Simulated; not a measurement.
# Ga4, r2SCAN with spin-orbit coupling: a self-consistent calculation at fixed positions

Program: an electronic-structure code (development build), plane waves with its own PAW datasets. The cell matches entry 8104301 of the Crystallography Open Database, at 1.027 times its volume per atom.

## Input

Lengths are in Å, energies in eV and positions fractional. Keys for the starting density, mixing and convergence are left out.

```yaml
crystal:
  lattice:
    - [2.278184, 3.855971, 0.0]
    - [2.278184, -3.855971, 0.0]
    - [0.0, 0.0, -4.550316]
  atoms:
    - { symbol: Ga, position: [0.1525, 0.8475, 0.9215] }
    - { symbol: Ga, position: [0.3475, 0.6525, 0.4215] }
    - { symbol: Ga, position: [0.8475, 0.1525, 0.0785] }
    - { symbol: Ga, position: [0.6525, 0.3475, 0.5785] }
kpoints:
  mp_grid: { grid: [5, 5, 4], shift: [0.5, 0.5, 0.0] }
magnetization:
  noncollinear: true
  spin_orbit: true
scf:
  occupations: { method: fermi_dirac }
hamiltonian:
  pseudopotentials: { kind: paw_fr }
  xc: r2scan
basis:
  ecutwfc: 500
```

## Result

- Free energy: -15151.2010 eV per cell, -3787.8002 eV per atom (its zero depends on the PAW datasets)
- Energy extrapolated to zero smearing: -15151.1855 eV per cell
- Valence electrons: 52
- k-points at the start of the run: 27
- Spin: spinor wavefunctions, with every site's spin moment under 0.01 μB

Electrons near each atom are the smooth valence density's integral over a sphere (radii in Å: Ga 1.40). The spheres may overlap, only waves up to 11 Å⁻¹ are summed, and the values aren't ionic charges.

| Atom | Electrons |
|---|---|
| Ga 1 | 12.00 |
| Ga 2 | 12.00 |
| Ga 3 | 12.00 |
| Ga 4 | 12.00 |

Long-wave Fourier components of the smooth valence density, as its integral over the cell times exp(-iG·r), in electrons:

| h k l | d, Å | Re | Im |
|---|---|---|---|
| 1 -1 0 | 3.856 | -13.8 | 0.00 |
| 0 1 1 | 2.971 | 18.3 | 0.00 |
| 0 1 -1 | 2.971 | 18.3 | 0.00 |
| 1 0 1 | 2.971 | 18.3 | 0.00 |
| 1 0 -1 | 2.971 | 18.3 | 0.00 |
| 1 -1 1 | 2.942 | 16.0 | 0.00 |
| 1 -1 -1 | 2.942 | -16.0 | 0.00 |
| 1 1 0 | 2.278 | 30.6 | 0.00 |
| 0 0 2 | 2.275 | 16.9 | 0.00 |
| 1 -2 1 | 2.009 | -23.5 | 0.00 |
| 1 -2 -1 | 2.009 | -23.5 | 0.00 |
| 2 -1 1 | 2.009 | -23.5 | 0.00 |
| 2 -1 -1 | 2.009 | -23.5 | 0.00 |
| 0 1 2 | 1.968 | -18.6 | 0.00 |

This state isn't known to be the ground state.
